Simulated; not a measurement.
# H4Cl4B6Mo2, r2SCAN: a self-consistent calculation at fixed positions

Program: an electronic-structure code (development build), plane waves with its own PAW datasets. The cell is a known structure type with other elements put in, at an estimated volume. It was generated, and needn't be a real material.

## Input

Lengths are in Å, energies in eV and positions fractional. Keys for the starting density, mixing and convergence are left out.

```yaml
crystal:
  lattice:
    - [9.066274, 0.0, 0.0]
    - [0.0, 3.820997, 0.0]
    - [0.0, 0.0, 6.790374]
  atoms:
    - { symbol: H, position: [0.117324, 0.215257, 0.041424] }
    - { symbol: H, position: [0.382676, 0.784743, 0.541424] }
    - { symbol: H, position: [0.882676, 0.215257, 0.041424] }
    - { symbol: H, position: [0.617324, 0.784743, 0.541424] }
    - { symbol: Cl, position: [0.2487, 0.2325, 0.1954] }
    - { symbol: Cl, position: [0.2513, 0.7675, 0.6954] }
    - { symbol: Cl, position: [0.7513, 0.2325, 0.1954] }
    - { symbol: Cl, position: [0.7487, 0.7675, 0.6954] }
    - { symbol: B, position: [0.0, 0.748, 0.213] }
    - { symbol: B, position: [0.5, 0.252, 0.713] }
    - { symbol: B, position: [0.0, 0.274, 0.49] }
    - { symbol: B, position: [0.5, 0.726, 0.99] }
    - { symbol: B, position: [0.0, 0.256, 0.919] }
    - { symbol: B, position: [0.5, 0.744, 0.419] }
    - { symbol: Mo, position: [0.0, 0.3215, 0.25] }
    - { symbol: Mo, position: [0.5, 0.6785, 0.75] }
kpoints:
  mp_grid: { grid: [2, 5, 3], shift: [0.0, 0.0, 0.5] }
magnetization:
  spin_polarized: false
scf:
  occupations: { method: fermi_dirac }
  lower_state_search: "off"
hamiltonian:
  pseudopotentials: { kind: paw }
  xc: r2scan
basis:
  ecutwfc: 500
```

## Result

- Free energy: -15244.2216 eV per cell, -952.7639 eV per atom (its zero depends on the PAW datasets)
- Energy extrapolated to zero smearing: -15244.0727 eV per cell
- Valence electrons: 78
- k-points at the start of the run: 12
- Spin: not polarised

Electrons near each atom are the smooth valence density's integral over a sphere (radii in Å: H 0.66, Cl 1.28, B 1.15, Mo 1.40). The spheres may overlap, only waves up to 11 Å⁻¹ are summed, and the values aren't ionic charges.

| Atom | Electrons |
|---|---|
| H 1 | 0.78 |
| H 2 | 0.78 |
| H 3 | 0.78 |
| H 4 | 0.78 |
| Cl 5 | 6.32 |
| Cl 6 | 6.32 |
| Cl 7 | 6.32 |
| Cl 8 | 6.32 |
| B 9 | 3.46 |
| B 10 | 3.46 |
| B 11 | 3.23 |
| B 12 | 3.23 |
| B 13 | 2.52 |
| B 14 | 2.52 |
| Mo 15 | 14.40 |
| Mo 16 | 14.40 |

Long-wave Fourier components of the smooth valence density, as its integral over the cell times exp(-iG·r), in electrons:

| h k l | d, Å | Re | Im |
|---|---|---|---|
| 1 0 1 | 5.435 | 2.72 | -26.5 |
| 1 0 -1 | 5.435 | 2.72 | 26.5 |
| 2 0 0 | 4.533 | 12.8 | 0.00 |
| 0 1 0 | 3.821 | -6.76 | 0.00 |
| 1 1 0 | 3.521 | 0.00 | -21.5 |
| 1 -1 0 | 3.521 | 0.00 | 21.5 |
| 0 0 2 | 3.395 | -25.9 | -9.80 |
| 0 1 1 | 3.330 | -26.6 | -6.77 |
| 0 1 -1 | 3.330 | 26.6 | -6.77 |
| 1 1 1 | 3.126 | 0.75 | 7.22 |
| 1 1 -1 | 3.126 | 0.75 | -7.22 |
| 1 -1 1 | 3.126 | 0.75 | 7.22 |
| 1 -1 -1 | 3.126 | 0.75 | -7.22 |
| 2 1 0 | 2.922 | -8.81 | 0.00 |

This state isn't known to be the ground state.
